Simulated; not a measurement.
# Se4Th2, PBE: a self-consistent calculation at fixed positions

Program: an electronic-structure code (development build), plane waves with its own PAW datasets. The cell is a known structure type with other elements put in, at an estimated volume. It was generated, and needn't be a real material.

## Input

Lengths are in Å, energies in eV and positions fractional. Keys for the starting density, mixing and convergence are left out.

```yaml
crystal:
  lattice:
    - [0.0, 4.251689, 4.251689]
    - [4.251689, 0.0, 4.251689]
    - [4.251689, 4.251689, 0.0]
  atoms:
    - { symbol: Se, position: [0.625, 0.625, 0.625] }
    - { symbol: Se, position: [0.125, 0.625, 0.625] }
    - { symbol: Se, position: [0.625, 0.625, 0.125] }
    - { symbol: Se, position: [0.625, 0.125, 0.625] }
    - { symbol: Th, position: [0.0, 0.0, 0.0] }
    - { symbol: Th, position: [0.25, 0.25, 0.25] }
kpoints:
  mp_grid: { grid: [4, 4, 4], shift: [0.0, 0.0, 0.0] }
magnetization:
  spin_polarized: false
scf:
  occupations: { method: fermi_dirac }
  lower_state_search: "off"
hamiltonian:
  pseudopotentials: { kind: paw }
  xc: pbe
basis:
  ecutwfc: 420
```

## Result

- Free energy: -48344.7177 eV per cell, -8057.4529 eV per atom (its zero depends on the PAW datasets)
- Energy extrapolated to zero smearing: -48344.5606 eV per cell
- Valence electrons: 88
- k-points at the start of the run: 8
- Spin: not polarised

Electrons near each atom are the smooth valence density's integral over a sphere (radii in Å: Se 1.40, Th 1.40). The spheres may overlap, only waves up to 11 Å⁻¹ are summed, and the values aren't ionic charges.

| Atom | Electrons |
|---|---|
| Se 1 | 14.82 |
| Se 2 | 14.82 |
| Se 3 | 14.82 |
| Se 4 | 14.82 |
| Th 5 | 8.46 |
| Th 6 | 8.46 |

Long-wave Fourier components of the smooth valence density, as the integral over the cell of the density times exp(-iG·r), in electrons:

| h k l | d, Å | Re | Im |
|---|---|---|---|
| 0 0 1 | 4.909 | -11.8 | 11.8 |
| 0 1 0 | 4.909 | -11.8 | 11.8 |
| 1 0 0 | 4.909 | -11.8 | 11.8 |
| 1 1 1 | 4.909 | -11.8 | -11.8 |
| 0 1 -1 | 3.006 | 7.47 | 0.00 |
| 1 0 -1 | 3.006 | 7.47 | 0.00 |
| 1 1 2 | 3.006 | 7.47 | 0.00 |
| 1 2 1 | 3.006 | 7.47 | 0.00 |
| 1 -1 0 | 3.006 | 7.47 | 0.00 |
| 2 1 1 | 3.006 | 7.47 | 0.00 |
| 0 1 2 | 2.564 | 16.3 | 16.3 |
| 0 2 1 | 2.564 | 16.3 | 16.3 |
| 1 0 2 | 2.564 | 16.3 | 16.3 |
| 1 1 -1 | 2.564 | 16.3 | -16.3 |

This state isn't known to be the ground state.
